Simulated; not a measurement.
# Fe2Se8Sc4, a composed functional: a self-consistent calculation at fixed positions

Program: an electronic-structure code (development build), plane waves with its own PAW datasets. The cell is a known structure type with other elements put in, at an estimated volume. It was generated, and needn't be a real material.

## Input

Lengths are in Å, energies in eV and positions fractional. Keys for the starting density, mixing and convergence are left out.

```yaml
crystal:
  lattice:
    - [0.0, 5.444717, 5.444717]
    - [5.444717, 0.0, 5.444717]
    - [5.444717, 5.444717, 0.0]
  atoms:
    - { symbol: Fe, position: [0.125, 0.125, 0.125] }
    - { symbol: Fe, position: [0.875, 0.875, 0.875] }
    - { symbol: Se, position: [0.2554, 0.2554, 0.2554] }
    - { symbol: Se, position: [0.2662, 0.7446, 0.7446] }
    - { symbol: Se, position: [0.2554, 0.2554, 0.7338] }
    - { symbol: Se, position: [0.7446, 0.2662, 0.7446] }
    - { symbol: Se, position: [0.7338, 0.2554, 0.2554] }
    - { symbol: Se, position: [0.7446, 0.7446, 0.7446] }
    - { symbol: Se, position: [0.2554, 0.7338, 0.2554] }
    - { symbol: Se, position: [0.7446, 0.7446, 0.2662] }
    - { symbol: Sc, position: [0.5, 0.5, 0.5] }
    - { symbol: Sc, position: [0.0, 0.5, 0.5] }
    - { symbol: Sc, position: [0.5, 0.5, 0.0] }
    - { symbol: Sc, position: [0.5, 0.0, 0.5] }
kpoints:
  mp_grid: { grid: [3, 3, 3], shift: [0.0, 0.0, 0.0] }
magnetization:
  spin_polarized: false
scf:
  occupations: { method: methfessel_paxton, width: 0.0347 }
  lower_state_search: "off"
hamiltonian:
  pseudopotentials: { kind: paw }
  xc: { exchange: r2scan, correlation: pbe }
basis:
  ecutwfc: 500
```

## Result

- Free energy: -61370.1132 eV per cell, -4383.5795 eV per atom (its zero depends on the PAW datasets)
- Energy extrapolated to zero smearing: -61370.1131 eV per cell
- Valence electrons: 204
- k-points at the start of the run: 4
- Spin: not polarised

Electrons near each atom are the smooth valence density's integral over a sphere (radii in Å: Fe 1.40, Se 1.40, Sc 1.40). The spheres may overlap, only waves up to 11 Å⁻¹ are summed, and the values aren't ionic charges.

| Atom | Electrons |
|---|---|
| Fe 1 | 15.34 |
| Fe 2 | 15.34 |
| Se 3 | 15.22 |
| Se 4 | 15.22 |
| Se 5 | 15.22 |
| Se 6 | 15.22 |
| Se 7 | 15.22 |
| Se 8 | 15.22 |
| Se 9 | 15.22 |
| Se 10 | 15.22 |
| Sc 11 | 9.57 |
| Sc 12 | 9.57 |
| Sc 13 | 9.57 |
| Sc 14 | 9.57 |

Long-wave Fourier components of the smooth valence density, as its integral over the cell times exp(-iG·r), in electrons:

| h k l | d, Å | Re | Im |
|---|---|---|---|
| 0 0 1 | 6.287 | -3.90 | 0.00 |
| 0 1 0 | 6.287 | -3.90 | 0.00 |
| 1 0 0 | 6.287 | -3.90 | 0.00 |
| 1 1 1 | 6.287 | 3.90 | 0.00 |
| 0 1 -1 | 3.850 | 25.9 | 0.00 |
| 1 0 -1 | 3.850 | 25.9 | 0.00 |
| 1 1 2 | 3.850 | -25.9 | 0.00 |
| 1 2 1 | 3.850 | -25.9 | 0.00 |
| 1 -1 0 | 3.850 | 25.9 | 0.00 |
| 2 1 1 | 3.850 | -25.9 | 0.00 |
| 0 1 2 | 3.283 | -28.7 | 0.00 |
| 0 2 1 | 3.283 | -28.7 | 0.00 |
| 1 0 2 | 3.283 | -28.7 | 0.00 |
| 1 1 -1 | 3.283 | 28.7 | 0.00 |

This state isn't known to be the ground state.
